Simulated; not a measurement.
# HfBO4Si, RPBE: a self-consistent calculation at fixed positions

Program: an electronic-structure code (development build), plane waves with its own PAW datasets. The cell is a slab in vacuum. It was generated, and needn't be a real material.

## Input

Lengths are in Å, energies in eV and positions fractional. Keys for the starting density, mixing and convergence are left out.

```yaml
crystal:
  lattice:
    - [4.521493, 0.0, 0.0]
    - [2.22757, 4.219311, 0.0]
    - [0.0, 0.0, 20.11765453]
  atoms:
    - { symbol: Hf, position: [0.307087, 0.241733, 0.53082404] }
    - { symbol: B, position: [0.973207, 0.895482, 0.57748554] }
    - { symbol: O, position: [0.310269, 0.842169, 0.48149751] }
    - { symbol: O, position: [0.809698, 0.555511, 0.54632182] }
    - { symbol: O, position: [0.837732, 0.67117, 0.42251446] }
    - { symbol: O, position: [0.63108, 0.26678, 0.45784927] }
    - { symbol: Si, position: [0.964097, 0.938851, 0.4296916] }
kpoints:
  mp_grid: { grid: [5, 4, 1], shift: [0.5, 0.0, 0.0] }
magnetization:
  spin_polarized: false
scf:
  occupations: { method: fermi_dirac }
  lower_state_search: "off"
hamiltonian:
  pseudopotentials: { kind: paw }
  xc: rpbe
efield:
  axis: 3
  dipole_correction: true
  amplitude: -0.051
basis:
  ecutwfc: 420
```

## Result

- Free energy: -18801.9663 eV per cell, -2685.9952 eV per atom (its zero depends on the PAW datasets)
- Energy extrapolated to zero smearing: -18801.9082 eV per cell
- Valence electrons: 57
- k-points at the start of the run: 11
- Spin: not polarised

Electrons near each atom are the smooth valence density's integral over a sphere (radii in Å: Hf 1.40, B 1.15, O 0.95, Si 1.40). The spheres may overlap, only waves up to 11 Å⁻¹ are summed, and the values aren't ionic charges.

| Atom | Electrons |
|---|---|
| Hf 1 | 23.82 |
| B 2 | 2.07 |
| O 3 | 5.66 |
| O 4 | 5.49 |
| O 5 | 5.63 |
| O 6 | 5.74 |
| Si 7 | 5.30 |

Long-wave Fourier components of the smooth valence density, as its integral over the cell times exp(-iG·r), in electrons:

| h k l | d, Å | Re | Im |
|---|---|---|---|
| 0 0 1 | 20.118 | -54.0 | 1.32 |
| 0 0 2 | 10.059 | 45.7 | -2.96 |
| 0 0 3 | 6.706 | -34.2 | 5.09 |
| 0 0 4 | 5.029 | 22.0 | -7.61 |
| 0 1 0 | 4.219 | -0.99 | -13.0 |
| 0 1 1 | 4.130 | 5.31 | 13.1 |
| 0 1 -1 | 4.130 | -3.63 | 13.4 |
| 0 0 5 | 4.024 | -11.2 | 10.2 |
| 1 0 0 | 3.998 | -4.48 | -9.63 |
| 1 1 0 | 3.972 | -18.1 | 3.63 |
| 1 0 1 | 3.922 | 9.67 | 9.39 |
| 1 0 -1 | 3.922 | 0.26 | 10.9 |
| 1 1 1 | 3.897 | 17.6 | -6.72 |
| 1 1 -1 | 3.897 | 17.0 | 0.17 |

This state isn't known to be the ground state.
